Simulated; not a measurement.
# Cu2Br2, LDA +U: a self-consistent calculation at fixed positions

Program: an electronic-structure code (development build), plane waves with its own PAW datasets. The cell is strained, with displaced atoms. It was generated, and needn't be a real material.

## Input

Lengths are in Å, energies in eV and positions fractional. Keys for the starting density, mixing and convergence are left out.

```yaml
crystal:
  lattice:
    - [-2.914199, 0.006294, 2.96594]
    - [2.922641, -0.024778, 2.974383]
    - [-0.031072, 5.894539, -0.018484]
  atoms:
    - { symbol: Cu, position: [0.955716, 0.000651, 0.989533], spin: 1.0 }
    - { symbol: Cu, position: [0.523429, 0.518075, 0.51734], spin: 1.0 }
    - { symbol: Br, position: [0.971836, 0.536175, 0.250119], spin: 0.0 }
    - { symbol: Br, position: [0.530397, 0.031987, 0.733609], spin: 0.0 }
kpoints:
  mp_grid: { grid: [4, 4, 3], shift: [0.5, 0.5, 0.0] }
magnetization:
  spin_polarized: true
scf:
  occupations: { method: fermi_dirac }
  lower_state_search: "off"
hamiltonian:
  pseudopotentials: { kind: paw }
  xc: lda
  hubbard:
    projectors: atomic
    sites: [{ species: Cu, l: d, u: 4.58, j: 0.63 }]
basis:
  ecutwfc: 420
```

## Result

- Free energy: -18499.1287 eV per cell, -4624.7822 eV per atom (its zero depends on the PAW datasets)
- Energy extrapolated to zero smearing: -18499.1287 eV per cell
- Valence electrons: 52
- k-points at the start of the run: 24
- Spin: collinear, with every site's spin moment under 0.01 μB

Electrons near each atom are the smooth valence density's integral over a sphere (radii in Å: Cu 1.40, Br 1.40). The spheres may overlap, only waves up to 11 Å⁻¹ are summed, and the values aren't ionic charges.

| Atom | Electrons |
|---|---|
| Cu 1 | 18.36 |
| Cu 2 | 18.42 |
| Br 3 | 6.10 |
| Br 4 | 6.15 |

Long-wave Fourier components of the smooth valence density, as the integral over the cell of the density times exp(-iG·r), in electrons:

| h k l | d, Å | Re | Im |
|---|---|---|---|
| 0 0 1 | 5.894 | -0.51 | 3.00 |
| 0 1 0 | 4.169 | 0.11 | 1.91 |
| 1 0 0 | 4.157 | -0.43 | 8.52 |
| 0 1 -1 | 3.423 | 28.9 | -7.88 |
| 1 0 1 | 3.402 | 29.6 | -5.56 |
| 1 0 -1 | 3.392 | 30.7 | 9.33 |
| 0 1 1 | 3.385 | 31.3 | 4.33 |
| 1 1 0 | 2.970 | 22.7 | 1.40 |
| 0 0 2 | 2.947 | 23.1 | -1.79 |
| 1 -1 0 | 2.918 | 23.1 | 2.45 |
| 1 1 -1 | 2.659 | 0.78 | 4.69 |
| 1 1 1 | 2.646 | -0.37 | 9.67 |
| 1 -1 1 | 2.626 | -1.28 | 6.49 |
| 1 -1 -1 | 2.604 | 0.73 | 2.08 |

This state isn't known to be the ground state.
